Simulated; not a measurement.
# Sm2O2Se, PBE0: a self-consistent calculation at fixed positions

Program: an electronic-structure code (development build), plane waves with its own PAW datasets. The cell is a known structure type with other elements put in, at an estimated volume. It was generated, and needn't be a real material.

## Input

Lengths are in Å, energies in eV and positions fractional. Keys for the starting density, mixing and convergence are left out.

```yaml
crystal:
  lattice:
    - [1.98832166, 3.4438719, 0.0]
    - [-1.98832166, 3.4438719, 0.0]
    - [0.0, 0.0, 6.96059288]
  atoms:
    - { symbol: Sm, position: [0.3333, 0.3334, 0.29], spin: 5.0 }
    - { symbol: Sm, position: [0.6667, 0.6666, 0.71], spin: -5.0 }
    - { symbol: O, position: [0.3333, 0.3334, 0.62], spin: 0.0 }
    - { symbol: O, position: [0.6667, 0.6666, 0.38], spin: 0.0 }
    - { symbol: Se, position: [0.0, 0.0, 0.0], spin: 0.0 }
kpoints:
  mp_grid: { grid: [5, 5, 3], shift: [0, 0, 0] }
magnetization:
  spin_polarized: true
scf:
  occupations: { method: fermi_dirac, width: 0.0947 }
hamiltonian:
  pseudopotentials: { kind: paw }
  xc: pbe0
basis:
  ecutwfc: 420
```

## Result

- Free energy: -23105.1483 eV per cell, -4621.0297 eV per atom (its zero depends on the PAW datasets)
- Energy extrapolated to zero smearing: -23105.1483 eV per cell
- Valence electrons: 60
- k-points at the start of the run: 24
- Spin: collinear
- Total spin moment of the cell: about 0.0 μB

Electrons near each atom are the smooth valence density's integral over a sphere (radii in Å: Sm 1.40, O 0.95, Se 1.40). The spheres may overlap, only waves up to 11 Å⁻¹ are summed, and the values aren't ionic charges. The spin moments are the program's own, from other spheres that don't overlap.

| Atom | Electrons | Spin moment, μB |
|---|---|---|
| Sm 1 | 13.58 | 4.89 |
| Sm 2 | 13.58 | -4.89 |
| O 3 | 5.72 | 0.01 |
| O 4 | 5.72 | -0.01 |
| Se 5 | 15.16 | 0.00 |

Long-wave Fourier components of the smooth valence density, as its integral over the cell times exp(-iG·r), in electrons:

| h k l | d, Å | Re | Im |
|---|---|---|---|
| 0 0 1 | 6.961 | -0.39 | 0.00 |
| 0 0 2 | 3.480 | -4.43 | 0.00 |
| 0 1 0 | 3.444 | -2.85 | 0.00 |
| 1 0 0 | 3.444 | -2.83 | 0.00 |
| 1 1 0 | 3.444 | -2.83 | 0.00 |
| 0 1 1 | 3.087 | 7.61 | 0.00 |
| 0 1 -1 | 3.087 | 26.1 | 0.00 |
| 1 0 1 | 3.087 | 7.60 | 0.00 |
| 1 0 -1 | 3.087 | 26.1 | 0.00 |
| 1 1 1 | 3.087 | 26.1 | 0.00 |
| 1 1 -1 | 3.087 | 7.60 | 0.00 |
| 0 1 2 | 2.448 | 14.1 | 0.00 |
| 0 1 -2 | 2.448 | 16.1 | 0.00 |
| 1 0 2 | 2.448 | 14.1 | 0.00 |

This state isn't known to be the ground state. A hybrid can settle in a wrong state on a partly filled d or f shell, so these values are doubtful.
